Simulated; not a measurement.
# Cl6Cs2NaY, r2SCANh: a self-consistent calculation at fixed positions

Program: an electronic-structure code (development build), plane waves with its own PAW datasets. The cell is a known structure type with other elements put in, at an estimated volume. It was generated, and needn't be a real material.

## Input

Lengths are in Å, energies in eV and positions fractional. Keys for the starting density, mixing and convergence are left out.

```yaml
crystal:
  lattice:
    - [0.0, 5.398255, 5.398255]
    - [5.398255, 0.0, 5.398255]
    - [5.398255, 5.398255, 0.0]
  atoms:
    - { symbol: Cl, position: [0.75, 0.25, 0.25] }
    - { symbol: Cl, position: [0.25, 0.75, 0.25] }
    - { symbol: Cl, position: [0.25, 0.75, 0.75] }
    - { symbol: Cl, position: [0.75, 0.25, 0.75] }
    - { symbol: Cl, position: [0.25, 0.25, 0.75] }
    - { symbol: Cl, position: [0.75, 0.75, 0.25] }
    - { symbol: Cs, position: [0.25, 0.25, 0.25] }
    - { symbol: Cs, position: [0.75, 0.75, 0.75] }
    - { symbol: Na, position: [0.5, 0.5, 0.5] }
    - { symbol: "Y", position: [0.0, 0.0, 0.0] }
kpoints:
  mp_grid: { grid: [2, 2, 2], shift: [0, 0, 0] }
magnetization:
  spin_polarized: false
scf:
  occupations: { method: fermi_dirac }
hamiltonian:
  pseudopotentials: { kind: paw }
  xc: r2scanh
basis:
  ecutwfc: 500
```

## Result

The hybrid ran on the mesh above. Its free energy and density were then corrected to a 3×3×3 mesh, by adding the change that an r2SCAN run showed between the two meshes.

- Free energy: -23245.5716 eV per cell, -2324.5572 eV per atom (its zero depends on the PAW datasets)
- Valence electrons: 80
- k-points at the start of the run: 3
- Spin: not polarised

Electrons near each atom are the smooth valence density's integral over a sphere (radii in Å: Cl 1.28, Cs 1.40, Na 1.40, Y 1.40). The spheres may overlap, only waves up to 11 Å⁻¹ are summed, and the values aren't ionic charges.

| Atom | Electrons |
|---|---|
| Cl 1 | 6.25 |
| Cl 2 | 6.25 |
| Cl 3 | 6.25 |
| Cl 4 | 6.25 |
| Cl 5 | 6.25 |
| Cl 6 | 6.25 |
| Cs 7 | 6.67 |
| Cs 8 | 6.67 |
| Na 9 | 8.32 |
| Y 10 | 8.66 |

Long-wave Fourier components of the smooth valence density, as its integral over the cell times exp(-iG·r), in electrons:

| h k l | d, Å | Re | Im |
|---|---|---|---|
| 0 0 1 | 6.233 | 0.56 | 0.00 |
| 0 1 0 | 6.233 | 0.56 | 0.00 |
| 1 0 0 | 6.233 | 0.56 | 0.00 |
| 1 1 1 | 6.233 | 0.56 | 0.00 |
| 0 1 1 | 5.398 | 15.3 | 0.00 |
| 1 0 1 | 5.398 | 15.3 | 0.00 |
| 1 1 0 | 5.398 | 15.3 | 0.00 |
| 1 2 1 | 3.817 | 13.1 | 0.00 |
| 2 1 1 | 3.817 | 13.1 | 0.00 |
| 0 1 -1 | 3.817 | 13.1 | 0.00 |
| 1 0 -1 | 3.817 | 13.1 | 0.00 |
| 1 1 2 | 3.817 | 13.1 | 0.00 |
| 1 -1 0 | 3.817 | 13.1 | 0.00 |
| 0 1 2 | 3.255 | -1.25 | 0.00 |

This state isn't known to be the ground state.
